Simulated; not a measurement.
# F5IOsMn, HSE06: a self-consistent calculation at fixed positions

Program: an electronic-structure code (development build), plane waves with its own PAW datasets. The cell is a crystal's, with a point defect. It was generated, and needn't be a real material.

## Input

Lengths are in Å, energies in eV and positions fractional. Keys for the starting density, mixing and convergence are left out.

```yaml
crystal:
  lattice:
    - [5.857624, 0.016295, -0.068161]
    - [-2.914701, 4.731088, 0.041979]
    - [-0.072926, -3.150987, 5.423447]
  atoms:
    - { symbol: F, position: [0.241965, 0.896364, 0.760328] }
    - { symbol: F, position: [0.894868, 0.128851, 0.76567] }
    - { symbol: F, position: [0.638191, 0.503828, 0.75741] }
    - { symbol: I, position: [0.755955, 0.104335, 0.255088] }
    - { symbol: F, position: [0.130976, 0.885579, 0.231002] }
    - { symbol: F, position: [0.361603, 0.488788, 0.243643] }
    - { symbol: Os, position: [0.027216, 0.016693, 0.010316] }
    - { symbol: Mn, position: [0.508484, 0.013495, 0.499876] }
kpoints:
  mp_grid: { grid: [2, 3, 2], shift: [0, 0, 0] }
magnetization:
  spin_polarized: false
scf:
  occupations: { method: methfessel_paxton, width: 0.0552 }
hamiltonian:
  pseudopotentials: { kind: paw }
  xc: hse06
basis:
  ecutwfc: 420
```

## Result

The hybrid ran on the mesh above. Its free energy and density were then corrected to a 4×5×4 mesh, by adding the change that a PBE run showed between the two meshes.

- Free energy: -26833.3202 eV per cell, -3354.1650 eV per atom (its zero depends on the PAW datasets)
- Valence electrons: 83
- k-points at the start of the run: 8
- Spin: not polarised

Electrons near each atom are the smooth valence density's integral over a sphere (radii in Å: F 0.96, I 1.40, Os 1.40, Mn 1.40). The spheres may overlap, only waves up to 11 Å⁻¹ are summed, and the values aren't ionic charges.

| Atom | Electrons |
|---|---|
| F 1 | 6.68 |
| F 2 | 6.68 |
| F 3 | 6.67 |
| I 4 | 15.43 |
| F 5 | 6.72 |
| F 6 | 6.72 |
| Os 7 | 14.71 |
| Mn 8 | 14.20 |

Long-wave Fourier components of the smooth valence density, as its integral over the cell times exp(-iG·r), in electrons:

| h k l | d, Å | Re | Im |
|---|---|---|---|
| 0 0 1 | 5.428 | 1.98 | -8.27 |
| 1 -1 0 | 4.782 | -1.97 | 4.26 |
| 1 0 0 | 4.751 | 1.58 | 4.89 |
| 0 1 -1 | 4.546 | 3.78 | 6.96 |
| 1 0 -1 | 4.293 | 23.3 | -3.38 |
| 1 -1 1 | 4.201 | 35.9 | 2.13 |
| 0 1 0 | 4.102 | 34.3 | -6.79 |
| 1 -1 -1 | 3.183 | 10.1 | -3.47 |
| 1 0 1 | 3.128 | 20.2 | -3.07 |
| 0 1 -2 | 3.083 | 8.59 | 2.02 |
| 2 -1 0 | 2.928 | 0.35 | -4.02 |
| 1 1 -1 | 2.787 | -0.62 | -1.33 |
| 1 -2 1 | 2.774 | 6.07 | 5.11 |
| 1 0 -2 | 2.751 | -0.78 | -2.74 |

This state isn't known to be the ground state.
